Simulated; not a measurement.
# Ag4F4H4Zr2, a composed functional: a self-consistent calculation at fixed positions

Program: an electronic-structure code (development build), plane waves with its own PAW datasets. The cell is a stack of two films. It was generated, and needn't be a real material.

## Input

Lengths are in Å, energies in eV and positions fractional. Keys for the starting density, mixing and convergence are left out.

```yaml
crystal:
  lattice:
    - [4.022622, 0.007692, -0.002979]
    - [2.017973, 3.497596, -0.001879]
    - [-0.01029, -0.001555, 13.871025]
  atoms:
    - { symbol: Ag, position: [0.553387, 0.024392, 0.120853] }
    - { symbol: Ag, position: [0.891132, 0.347604, 0.277543] }
    - { symbol: Ag, position: [0.211813, 0.690535, 0.4372] }
    - { symbol: Ag, position: [0.558504, 0.018386, 0.594014] }
    - { symbol: F, position: [0.896668, 0.350842, 0.041525] }
    - { symbol: F, position: [0.218627, 0.701477, 0.195394] }
    - { symbol: F, position: [0.561119, 0.026054, 0.354005] }
    - { symbol: F, position: [0.885669, 0.357596, 0.510802] }
    - { symbol: H, position: [0.980409, 0.568201, 0.72018] }
    - { symbol: H, position: [0.449042, 0.578502, 0.719487] }
    - { symbol: H, position: [0.123255, 0.747079, 0.884832] }
    - { symbol: H, position: [0.96901, 0.058315, 0.720404] }
    - { symbol: Zr, position: [0.460197, 0.069181, 0.844475] }
    - { symbol: Zr, position: [0.797232, 0.411563, 0.926385] }
kpoints:
  mp_grid: { grid: [5, 5, 2], shift: [0.0, 0.0, 0.5] }
magnetization:
  spin_polarized: false
scf:
  occupations: { method: gaussian, width: 0.0334 }
  lower_state_search: "off"
hamiltonian:
  pseudopotentials: { kind: paw }
  xc: { exchange: { rpbe: 0.29, pbe: 0.71 }, correlation: lyp }
basis:
  ecutwfc: 420
```

## Result

- Free energy: -42020.1861 eV per cell, -3001.4419 eV per atom (its zero depends on the PAW datasets)
- Energy extrapolated to zero smearing: -42020.1816 eV per cell
- Valence electrons: 132
- k-points at the start of the run: 25
- Spin: not polarised

Electrons near each atom are the smooth valence density's integral over a sphere (radii in Å: Ag 1.40, F 0.96, H 0.66, Zr 1.40). The spheres may overlap, only waves up to 11 Å⁻¹ are summed, and the values aren't ionic charges.

| Atom | Electrons |
|---|---|
| Ag 1 | 17.81 |
| Ag 2 | 17.78 |
| Ag 3 | 17.78 |
| Ag 4 | 17.75 |
| F 5 | 6.97 |
| F 6 | 6.62 |
| F 7 | 6.61 |
| F 8 | 6.61 |
| H 9 | 0.51 |
| H 10 | 0.51 |
| H 11 | 0.63 |
| H 12 | 0.51 |
| Zr 13 | 10.32 |
| Zr 14 | 11.55 |

Long-wave Fourier components of the smooth valence density, as its integral over the cell times exp(-iG·r), in electrons:

| h k l | d, Å | Re | Im |
|---|---|---|---|
| 0 0 1 | 13.871 | -7.52 | -23.0 |
| 0 0 2 | 6.936 | 8.70 | 0.42 |
| 0 0 3 | 4.624 | -12.5 | 9.17 |
| 0 1 0 | 3.494 | 11.3 | -12.2 |
| 1 1 0 | 3.492 | -15.6 | -3.54 |
| 1 0 0 | 3.480 | -10.7 | 13.0 |
| 0 0 4 | 3.468 | -14.5 | -6.21 |
| 0 1 -1 | 3.388 | -0.72 | -19.4 |
| 0 1 1 | 3.388 | -0.73 | -4.26 |
| 1 1 -1 | 3.387 | -2.63 | -2.62 |
| 1 1 1 | 3.385 | -10.6 | -19.1 |
| 1 0 -1 | 3.377 | -1.20 | 21.7 |
| 1 0 1 | 3.375 | -2.00 | -0.30 |
| 1 1 -2 | 3.121 | -7.38 | -15.0 |

This state isn't known to be the ground state.
